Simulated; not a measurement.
# Bi4Cm4, r2SCAN +U: a self-consistent calculation at fixed positions

Program: an electronic-structure code (development build), plane waves with its own PAW datasets. The cell is strained, with displaced atoms. It was generated, and needn't be a real material.

## Input

Lengths are in Å, energies in eV and positions fractional. Keys for the starting density, mixing and convergence are left out.

```yaml
crystal:
  lattice:
    - [-3.123521, 6.615662, 3.146141]
    - [3.128036, -3.305122, 6.29138]
    - [3.159085, 3.327725, -0.004224]
  atoms:
    - { symbol: Bi, position: [0.99818, 0.962632, 0.991784], spin: 0.0 }
    - { symbol: Bi, position: [0.99399, 0.507036, 0.522901], spin: 0.0 }
    - { symbol: Bi, position: [0.473425, 0.717104, 0.73548], spin: 0.0 }
    - { symbol: Bi, position: [0.502781, 0.247666, 0.280514], spin: 0.0 }
    - { symbol: Cm, position: [0.243475, 0.384046, 0.913221], spin: 7.0 }
    - { symbol: Cm, position: [0.270491, 0.866613, 0.372556], spin: -7.0 }
    - { symbol: Cm, position: [0.764681, 0.101864, 0.586997], spin: 7.0 }
    - { symbol: Cm, position: [0.735833, 0.62817, 0.11], spin: -7.0 }
kpoints:
  mp_grid: { grid: [3, 3, 4], shift: [0.5, 0.5, 0.0] }
magnetization:
  spin_polarized: true
scf:
  occupations: { method: fermi_dirac }
hamiltonian:
  pseudopotentials: { kind: paw }
  xc: r2scan
  hubbard:
    projectors: all-electron-ortho-atomic
    sites: [{ species: Cm, l: f, u_eff: 3.85 }]
basis:
  ecutwfc: 500
```

## Result

- Free energy: -114447.5227 eV per cell, -14305.9403 eV per atom (its zero depends on the PAW datasets)
- Energy extrapolated to zero smearing: -114447.5011 eV per cell
- Valence electrons: 132
- k-points at the start of the run: 19
- Spin: collinear
- Total spin moment of the cell: about 0.0 μB

Electrons near each atom are the smooth valence density's integral over a sphere (radii in Å: Bi 1.40, Cm 1.40). The spheres may overlap, only waves up to 11 Å⁻¹ are summed, and the values aren't ionic charges. The spin moments are the program's own, from other spheres that don't overlap.

| Atom | Electrons | Spin moment, μB |
|---|---|---|
| Bi 1 | 13.14 | -0.01 |
| Bi 2 | 13.11 | -0.01 |
| Bi 3 | 13.22 | 0.02 |
| Bi 4 | 13.08 | -0.03 |
| Cm 5 | 15.28 | 6.87 |
| Cm 6 | 15.28 | -6.97 |
| Cm 7 | 15.20 | 6.97 |
| Cm 8 | 15.31 | -6.92 |

Long-wave Fourier components of the smooth valence density, as its integral over the cell times exp(-iG·r), in electrons:

| h k l | d, Å | Re | Im |
|---|---|---|---|
| 0 1 0 | 7.617 | -2.43 | 6.63 |
| 1 0 0 | 7.372 | -1.14 | -1.33 |
| 1 -1 0 | 5.892 | 0.85 | 2.51 |
| 1 1 0 | 4.852 | 3.45 | 3.00 |
| 1 0 1 | 4.428 | 3.89 | 1.64 |
| 0 0 1 | 4.325 | -2.00 | -1.79 |
| 1 -1 1 | 3.969 | 6.26 | -0.66 |
| 0 1 1 | 3.817 | -7.89 | -0.59 |
| 0 2 0 | 3.808 | 2.72 | -0.30 |
| 0 1 -1 | 3.708 | -6.92 | 5.75 |
| 1 1 1 | 3.701 | -7.46 | 2.35 |
| 2 0 0 | 3.686 | -6.55 | 5.86 |
| 1 -2 0 | 3.684 | -6.75 | -2.22 |
| 2 -1 0 | 3.600 | 1.54 | 4.60 |

A later search on this cell and these settings reached a lower state, so the state above isn't the ground state. An open f shell has many self-consistent states, and a run often ends in a higher one.
